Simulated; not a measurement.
# SiSc2C2, a composed functional: a self-consistent calculation at fixed positions

Program: an electronic-structure code (development build), plane waves with its own PAW datasets. The cell is a known structure type with other elements put in, then strained and with its atoms displaced. It was generated, and needn't be a real material.

## Input

Lengths are in Å, energies in eV and positions fractional. Keys for the starting density, mixing and convergence are left out.

```yaml
crystal:
  lattice:
    - [-0.000527, 3.542537, 5.3e-05]
    - [3.542955, -0.000527, -0.000781]
    - [1.772467, 1.77092, -5.685762]
  atoms:
    - { symbol: Si, position: [0.989049, 0.005637, 0.002613] }
    - { symbol: Sc, position: [0.345776, 0.350074, 0.313865] }
    - { symbol: Sc, position: [0.647801, 0.647454, 0.696816] }
    - { symbol: C, position: [0.131437, 0.145045, 0.727385] }
    - { symbol: C, position: [0.863163, 0.854621, 0.276728] }
kpoints:
  mp_grid: { grid: [5, 5, 3], shift: [0.5, 0.5, 0.5] }
magnetization:
  spin_polarized: false
scf:
  occupations: { method: fermi_dirac }
  lower_state_search: "off"
hamiltonian:
  pseudopotentials: { kind: paw }
  xc: { exchange: { slater: 0.3, b88: 0.7 }, correlation: lyp }
basis:
  ecutwfc: 420
```

## Result

- Free energy: -5361.0199 eV per cell, -1072.2040 eV per atom (its zero depends on the PAW datasets)
- Energy extrapolated to zero smearing: -5360.9992 eV per cell
- Valence electrons: 34
- k-points at the start of the run: 38
- Spin: not polarised

Electrons near each atom are the smooth valence density's integral over a sphere (radii in Å: Si 1.40, Sc 1.40, C 1.06). The spheres may overlap, only waves up to 11 Å⁻¹ are summed, and the values aren't ionic charges.

| Atom | Electrons |
|---|---|
| Si 1 | 5.16 |
| Sc 2 | 9.57 |
| Sc 3 | 9.57 |
| C 4 | 4.06 |
| C 5 | 4.06 |

Long-wave Fourier components of the smooth valence density, as its integral over the cell times exp(-iG·r), in electrons:

| h k l | d, Å | Re | Im |
|---|---|---|---|
| 0 0 1 | 5.685 | -4.92 | 0.19 |
| 0 1 1 | 3.383 | -2.15 | 0.07 |
| 1 0 0 | 3.382 | -2.92 | 0.01 |
| 1 0 1 | 3.382 | -2.63 | 0.20 |
| 0 1 0 | 3.382 | -3.40 | -0.12 |
| 0 0 2 | 2.843 | -12.5 | 0.68 |
| 0 1 2 | 2.589 | 8.01 | -0.61 |
| 1 0 -1 | 2.588 | 7.80 | 0.53 |
| 1 0 2 | 2.588 | 7.82 | -0.45 |
| 0 1 -1 | 2.588 | 7.61 | 0.37 |
| 1 -1 0 | 2.506 | 15.3 | 0.24 |
| 1 1 1 | 2.505 | 15.3 | -0.03 |
| 1 -1 -1 | 2.293 | -3.51 | -0.14 |
| 1 -1 1 | 2.292 | -3.72 | 0.09 |

This state isn't known to be the ground state.
